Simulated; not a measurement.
# Rb2Se2, PBE: a self-consistent calculation at fixed positions

Program: an electronic-structure code (development build), plane waves with its own PAW datasets. The cell is a known structure type with other elements put in, at an estimated volume. It was generated, and needn't be a real material.

## Input

Lengths are in Å, energies in eV and positions fractional. Keys for the starting density, mixing and convergence are left out.

```yaml
crystal:
  lattice:
    - [4.819011, 0.0, 0.0]
    - [-2.409506, 4.173387, 0.0]
    - [0.0, 0.0, 7.867316]
  atoms:
    - { symbol: Rb, position: [0.33333, 0.66667, 0.0] }
    - { symbol: Rb, position: [0.66666, 0.33333, 0.5] }
    - { symbol: Se, position: [0.33333, 0.66667, 0.385] }
    - { symbol: Se, position: [0.66666, 0.33333, 0.885] }
kpoints:
  mp_grid: { grid: [4, 4, 3], shift: [0.0, 0.0, 0.5] }
magnetization:
  spin_polarized: false
scf:
  occupations: { method: fermi_dirac }
  lower_state_search: "off"
hamiltonian:
  pseudopotentials: { kind: paw }
  xc: pbe
basis:
  ecutwfc: 420
```

## Result

- Free energy: -17472.6702 eV per cell, -4368.1675 eV per atom (its zero depends on the PAW datasets)
- Energy extrapolated to zero smearing: -17472.4832 eV per cell
- Valence electrons: 50
- k-points at the start of the run: 8
- Spin: not polarised

Electrons near each atom are the smooth valence density's integral over a sphere (radii in Å: Rb 1.40, Se 1.40). The spheres may overlap, only waves up to 11 Å⁻¹ are summed, and the values aren't ionic charges.

| Atom | Electrons |
|---|---|
| Rb 1 | 7.54 |
| Rb 2 | 7.54 |
| Se 3 | 14.91 |
| Se 4 | 14.91 |

Long-wave Fourier components of the smooth valence density, as the integral over the cell of the density times exp(-iG·r), in electrons:

| h k l | d, Å | Re | Im |
|---|---|---|---|
| 1 0 0 | 4.173 | -18.8 | 0.00 |
| 1 -1 0 | 4.173 | -18.8 | 0.00 |
| 0 1 0 | 4.173 | -18.8 | 0.00 |
| 0 0 2 | 3.934 | 14.2 | 25.2 |
| 1 0 1 | 3.687 | -14.1 | 6.92 |
| 1 0 -1 | 3.687 | 14.1 | 6.92 |
| 1 -1 1 | 3.687 | 14.1 | -6.92 |
| 1 -1 -1 | 3.687 | -14.1 | -6.92 |
| 0 1 1 | 3.687 | 14.1 | -6.92 |
| 0 1 -1 | 3.687 | -14.1 | -6.92 |
| 1 0 2 | 2.862 | -5.28 | -10.4 |
| 1 0 -2 | 2.862 | -5.28 | 10.4 |
| 0 1 2 | 2.862 | -5.28 | -10.4 |
| 0 1 -2 | 2.862 | -5.28 | 10.4 |

This state isn't known to be the ground state.
